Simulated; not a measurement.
# NaScTe2, r2SCAN: a self-consistent calculation at fixed positions

Program: an electronic-structure code (development build), plane waves with its own PAW datasets. The cell is a known structure type with other elements put in, at an estimated volume, with no exact symmetry. It was generated, and needn't be a real material.

## Input

Lengths are in Å, energies in eV and positions fractional. Keys for the starting density, mixing and convergence are left out.

```yaml
crystal:
  lattice:
    - [4.11294489, 0.00933683, -0.00119734]
    - [-2.04838669, 3.54925825, 0.00885113]
    - [-2.05590811, 1.19692728, 7.40079764]
  atoms:
    - { symbol: Na, position: [0.049274, 0.885868, 0.973731] }
    - { symbol: Sc, position: [0.540501, 0.551637, 0.476586] }
    - { symbol: Te, position: [0.260141, 0.68513, 0.728362] }
    - { symbol: Te, position: [0.699335, 0.275128, 0.284974] }
kpoints:
  mp_grid: { grid: [5, 5, 3], shift: [0.0, 0.0, 0.0] }
magnetization:
  spin_polarized: false
scf:
  occupations: { method: fermi_dirac }
  lower_state_search: "off"
hamiltonian:
  pseudopotentials: { kind: paw }
  xc: r2scan
basis:
  ecutwfc: 500
```

## Result

- Free energy: -17623.2885 eV per cell, -4405.8221 eV per atom (its zero depends on the PAW datasets)
- Energy extrapolated to zero smearing: -17623.2872 eV per cell
- Valence electrons: 52
- k-points at the start of the run: 38
- Spin: not polarised

Electrons near each atom are the smooth valence density's integral over a sphere (radii in Å: Na 1.40, Sc 1.40, Te 1.40). The spheres may overlap, only waves up to 11 Å⁻¹ are summed, and the values aren't ionic charges.

| Atom | Electrons |
|---|---|
| Na 1 | 8.32 |
| Sc 2 | 9.61 |
| Te 3 | 14.29 |
| Te 4 | 14.40 |

Long-wave Fourier components of the smooth valence density, as its integral over the cell times exp(-iG·r), in electrons:

| h k l | d, Å | Re | Im |
|---|---|---|---|
| 0 0 1 | 7.397 | -6.53 | 0.22 |
| 0 0 2 | 3.699 | -7.05 | 6.20 |
| 1 0 0 | 3.523 | -4.22 | -0.86 |
| 1 -1 -1 | 3.510 | 8.58 | -5.41 |
| 0 1 0 | 3.507 | -7.34 | 6.14 |
| 1 0 -1 | 3.394 | -6.70 | -9.22 |
| 0 1 1 | 3.389 | -7.46 | 2.61 |
| 1 -1 0 | 3.381 | -8.14 | -5.54 |
| 1 0 1 | 3.003 | 31.7 | -0.02 |
| 1 -1 -2 | 2.996 | 20.1 | -6.75 |
| 0 1 -1 | 2.986 | 29.7 | 3.74 |
| 0 1 2 | 2.780 | 7.82 | 6.23 |
| 1 0 -2 | 2.778 | 9.10 | 1.16 |
| 1 -1 1 | 2.770 | -6.64 | -5.93 |

This state isn't known to be the ground state.
